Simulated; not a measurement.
# S2LiW, HSE06: a self-consistent calculation at fixed positions

Program: an electronic-structure code (development build), plane waves with its own PAW datasets. The cell is a known structure type with other elements put in, at an estimated volume. It was generated, and needn't be a real material.

## Input

Lengths are in Å, energies in eV and positions fractional. Keys for the starting density, mixing and convergence are left out.

```yaml
crystal:
  lattice:
    - [3.411388, 0.0, 0.0]
    - [-1.705694, 2.954353, 0.0]
    - [0.0, 0.0, 6.194551]
  atoms:
    - { symbol: S, position: [0.3333, 0.6667, 0.235], spin: 0.0 }
    - { symbol: S, position: [0.6667, 0.3333, 0.765], spin: 0.0 }
    - { symbol: Li, position: [0.0, 0.0, 0.5], spin: 0.0 }
    - { symbol: W, position: [0.0, 0.0, 0.0], spin: 1.0 }
kpoints:
  mp_grid: { grid: [6, 6, 3], shift: [0, 0, 0] }
magnetization:
  spin_polarized: true
scf:
  occupations: { method: gaussian, width: 0.1144 }
hamiltonian:
  pseudopotentials: { kind: paw }
  xc: hse06
basis:
  ecutwfc: 420
```

## Result

- Free energy: -12398.3197 eV per cell, -3099.5799 eV per atom (its zero depends on the PAW datasets)
- Energy extrapolated to zero smearing: -12398.3152 eV per cell
- Valence electrons: 29
- k-points at the start of the run: 34
- Spin: collinear
- Total spin moment of the cell: about 0.1 μB

Electrons near each atom are the smooth valence density's integral over a sphere (radii in Å: S 1.32, Li 1.40, W 1.40). The spheres may overlap, only waves up to 11 Å⁻¹ are summed, and the values aren't ionic charges. The spin moments are the program's own, from other spheres that don't overlap.

| Atom | Electrons | Spin moment, μB |
|---|---|---|
| S 1 | 5.63 | 0.00 |
| S 2 | 5.63 | 0.00 |
| Li 3 | 2.83 | 0.00 |
| W 4 | 12.50 | 0.05 |

Long-wave Fourier components of the smooth valence density, as its integral over the cell times exp(-iG·r), in electrons:

| h k l | d, Å | Re | Im |
|---|---|---|---|
| 0 0 1 | 6.195 | 10.2 | 0.00 |
| 0 0 2 | 3.097 | 3.86 | 0.00 |
| 0 1 0 | 2.954 | 6.46 | 0.00 |
| 1 0 0 | 2.954 | 6.46 | 0.00 |
| 1 -1 0 | 2.954 | 6.45 | 0.00 |
| 0 1 1 | 2.667 | 7.97 | 0.00 |
| 0 1 -1 | 2.667 | 0.76 | 0.00 |
| 1 0 1 | 2.667 | 0.76 | 0.00 |
| 1 0 -1 | 2.667 | 7.97 | 0.00 |
| 1 -1 1 | 2.667 | 7.97 | 0.00 |
| 1 -1 -1 | 2.667 | 0.76 | 0.00 |
| 0 1 2 | 2.138 | 7.24 | 0.00 |
| 0 1 -2 | 2.138 | 6.63 | 0.00 |
| 1 0 2 | 2.138 | 6.63 | 0.00 |

This state isn't known to be the ground state.
